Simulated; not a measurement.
# Ce2Ni6, r2SCAN: a self-consistent calculation at fixed positions

Program: an electronic-structure code (development build), plane waves with its own PAW datasets. The cell is a known structure type with other elements put in, at an estimated volume. It was generated, and needn't be a real material.

## Input

Lengths are in Å, energies in eV and positions fractional. Keys for the starting density, mixing and convergence are left out.

```yaml
crystal:
  lattice:
    - [5.621341, 0.0, 0.0]
    - [0.0, 4.675284, 0.0]
    - [0.0, 0.0, 4.994303]
  atoms:
    - { symbol: Ce, position: [0.0, 0.0, 0.667] }
    - { symbol: Ce, position: [0.5, 0.5, 0.333] }
    - { symbol: Ni, position: [0.0, 0.5, 0.333] }
    - { symbol: Ni, position: [0.5, 0.0, 0.667] }
    - { symbol: Ni, position: [0.25, 0.0, 0.167] }
    - { symbol: Ni, position: [0.75, 0.0, 0.167] }
    - { symbol: Ni, position: [0.75, 0.5, 0.833] }
    - { symbol: Ni, position: [0.25, 0.5, 0.833] }
kpoints:
  mp_grid: { grid: [3, 4, 4], shift: [0.5, 0.0, 0.0] }
magnetization:
  spin_polarized: false
scf:
  occupations: { method: fermi_dirac }
  lower_state_search: standard
hamiltonian:
  pseudopotentials: { kind: paw }
  xc: r2scan
basis:
  ecutwfc: 500
```

## Result

- Free energy: -48251.4356 eV per cell, -6031.4294 eV per atom (its zero depends on the PAW datasets)
- Energy extrapolated to zero smearing: -48251.3242 eV per cell
- Valence electrons: 132
- k-points at the start of the run: 18
- Spin: not polarised

Electrons near each atom are the smooth valence density's integral over a sphere (radii in Å: Ce 1.40, Ni 1.38). The spheres may overlap, only waves up to 11 Å⁻¹ are summed, and the values aren't ionic charges.

| Atom | Electrons |
|---|---|
| Ce 1 | 9.37 |
| Ce 2 | 9.37 |
| Ni 3 | 17.45 |
| Ni 4 | 17.45 |
| Ni 5 | 17.40 |
| Ni 6 | 17.40 |
| Ni 7 | 17.40 |
| Ni 8 | 17.40 |

Long-wave Fourier components of the smooth valence density, as its integral over the cell times exp(-iG·r), in electrons:

| h k l | d, Å | Re | Im |
|---|---|---|---|
| 0 0 1 | 4.994 | 7.88 | 0.00 |
| 1 0 1 | 3.734 | 0.00 | -15.1 |
| 1 0 -1 | 3.734 | 0.00 | 15.1 |
| 1 1 0 | 3.595 | -17.6 | 0.00 |
| 1 -1 0 | 3.595 | -17.6 | 0.00 |
| 0 1 1 | 3.413 | 0.00 | -15.5 |
| 0 1 -1 | 3.413 | 0.00 | 15.5 |
| 1 1 1 | 2.917 | 9.14 | 0.00 |
| 1 1 -1 | 2.917 | 9.14 | 0.00 |
| 1 -1 1 | 2.917 | 9.14 | 0.00 |
| 1 -1 -1 | 2.917 | 9.14 | 0.00 |
| 2 0 0 | 2.811 | -18.3 | 0.00 |
| 0 0 2 | 2.497 | -40.3 | 0.00 |
| 2 0 1 | 2.449 | -39.2 | 0.00 |

This state isn't known to be the ground state.
